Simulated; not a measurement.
# Nb2P2, r2SCAN +U: a self-consistent calculation at fixed positions

Program: an electronic-structure code (development build), plane waves with its own PAW datasets. The cell is a known structure type with other elements put in, at an estimated volume. It was generated, and needn't be a real material.

## Input

Lengths are in Å, energies in eV and positions fractional. Keys for the starting density, mixing and convergence are left out.

```yaml
crystal:
  lattice:
    - [2.58417163, 2.58417163, 0.0]
    - [-2.58417163, 2.58417163, 0.0]
    - [0.0, 0.0, 5.16834326]
  atoms:
    - { symbol: Nb, position: [0.0, 0.0, 0.0], spin: 2.0 }
    - { symbol: Nb, position: [0.5, 0.5, 0.5], spin: 2.0 }
    - { symbol: P, position: [0.0, 0.0, 0.5] }
    - { symbol: P, position: [0.5, 0.5, 0.0] }
kpoints:
  mp_grid: { grid: [5, 5, 4], shift: [0.0, 0.0, 0.5] }
magnetization:
  spin_polarized: true
scf:
  occupations: { method: fermi_dirac }
hamiltonian:
  pseudopotentials: { kind: paw }
  xc: r2scan
  hubbard:
    projectors: all-electron-ortho-atomic
    sites: [{ species: Nb, l: d, u_eff: 1.81 }]
basis:
  ecutwfc: 500
```

## Result

- Free energy: -10644.1238 eV per cell, -2661.0310 eV per atom (its zero depends on the PAW datasets)
- Energy extrapolated to zero smearing: -10644.0845 eV per cell
- Valence electrons: 36
- k-points at the start of the run: 50 (the crystal's symmetry wasn't imposed)
- Spin: collinear
- Total spin moment of the cell: about 0.0 μB

Electrons near each atom are the smooth valence density's integral over a sphere (radii in Å: Nb 1.40, P 1.39). The spheres may overlap, only waves up to 11 Å⁻¹ are summed, and the values aren't ionic charges. The spin moments are the program's own, from other spheres that don't overlap.

| Atom | Electrons | Spin moment, μB |
|---|---|---|
| Nb 1 | 11.33 | -0.73 |
| Nb 2 | 11.33 | 0.73 |
| P 3 | 4.95 | -0.01 |
| P 4 | 4.95 | 0.01 |

Long-wave Fourier components of the smooth valence density, as its integral over the cell times exp(-iG·r), in electrons:

| h k l | d, Å | Re | Im |
|---|---|---|---|
| 0 1 1 | 2.984 | 9.82 | 0.00 |
| 0 1 -1 | 2.984 | 9.82 | 0.00 |
| 1 0 1 | 2.984 | 9.82 | 0.00 |
| 1 0 -1 | 2.984 | 9.82 | 0.00 |
| 0 0 2 | 2.584 | 13.5 | 0.00 |
| 1 1 0 | 2.584 | 13.7 | 0.00 |
| 1 -1 0 | 2.584 | 13.7 | 0.00 |
| 0 2 0 | 1.827 | 6.28 | 0.00 |
| 1 1 2 | 1.827 | 6.31 | 0.00 |
| 1 1 -2 | 1.827 | 6.31 | 0.00 |
| 1 -1 2 | 1.827 | 6.31 | 0.00 |
| 1 -1 -2 | 1.827 | 6.31 | 0.00 |
| 2 0 0 | 1.827 | 6.28 | 0.00 |
| 0 1 3 | 1.558 | 4.37 | 0.00 |

This state isn't known to be the ground state.
